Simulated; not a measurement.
# O4Cu2Sr2, a composed functional: a self-consistent calculation at fixed positions

Program: an electronic-structure code (development build), plane waves with its own PAW datasets. The cell is strained, with displaced atoms. It was generated, and needn't be a real material.

## Input

Lengths are in Å, energies in eV and positions fractional. Keys for the starting density, mixing and convergence are left out.

```yaml
crystal:
  lattice:
    - [3.483055, -0.027806, -0.124182]
    - [1.805045, -7.941802, -0.140087]
    - [0.135029, -0.037127, -3.769265]
  atoms:
    - { symbol: O, position: [0.936549, 0.11325, 0.712251] }
    - { symbol: O, position: [0.100911, 0.871187, 0.235895] }
    - { symbol: O, position: [0.186158, 0.631388, 0.758601] }
    - { symbol: O, position: [0.776723, 0.383112, 0.276378] }
    - { symbol: Cu, position: [0.071718, 0.886553, 0.734091] }
    - { symbol: Cu, position: [0.979896, 0.121155, 0.234183] }
    - { symbol: Sr, position: [0.317453, 0.367169, 0.757717] }
    - { symbol: Sr, position: [0.668883, 0.636224, 0.240966] }
kpoints:
  mp_grid: { grid: [3, 1, 3], shift: [0, 0, 0] }
magnetization:
  spin_polarized: false
scf:
  occupations: { method: fermi_dirac }
hamiltonian:
  pseudopotentials: { kind: paw }
  xc: { exchange: pbe, correlation: pbe, exx: { coeff: 0.169 } }
basis:
  ecutwfc: 420
```

## Result

The hybrid ran on the mesh above. Its free energy and density were then corrected to a 5×3×5 mesh, by adding the change that a PBE run showed between the two meshes.

- Free energy: -22610.9780 eV per cell, -2826.3723 eV per atom (its zero depends on the PAW datasets)
- Valence electrons: 82
- k-points at the start of the run: 5
- Spin: not polarised

Electrons near each atom are the smooth valence density's integral over a sphere (radii in Å: O 0.95, Cu 1.40, Sr 1.40). The spheres may overlap, only waves up to 11 Å⁻¹ are summed, and the values aren't ionic charges.

| Atom | Electrons |
|---|---|
| O 1 | 5.77 |
| O 2 | 5.72 |
| O 3 | 5.75 |
| O 4 | 5.78 |
| Cu 5 | 19.53 |
| Cu 6 | 19.26 |
| Sr 7 | 8.37 |
| Sr 8 | 8.50 |

Long-wave Fourier components of the smooth valence density, as its integral over the cell times exp(-iG·r), in electrons:

| h k l | d, Å | Re | Im |
|---|---|---|---|
| 0 1 0 | 7.926 | 15.4 | 0.27 |
| 0 2 0 | 3.963 | 2.21 | -0.16 |
| 0 0 1 | 3.762 | -0.68 | -0.19 |
| 0 1 1 | 3.423 | -13.1 | 0.69 |
| 1 1 0 | 3.406 | 37.0 | -5.58 |
| 1 0 0 | 3.385 | 34.9 | -5.53 |
| 0 1 -1 | 3.374 | 11.9 | -1.09 |
| 1 2 0 | 2.924 | 15.2 | -2.43 |
| 1 -1 0 | 2.884 | 18.0 | -3.19 |
| 0 2 1 | 2.754 | -19.4 | -0.79 |
| 0 2 -1 | 2.703 | 18.3 | -3.89 |
| 0 3 0 | 2.642 | -9.29 | -0.64 |
| 1 1 1 | 2.623 | -25.4 | 1.11 |
| 1 0 1 | 2.602 | 17.8 | -0.38 |

This state isn't known to be the ground state.
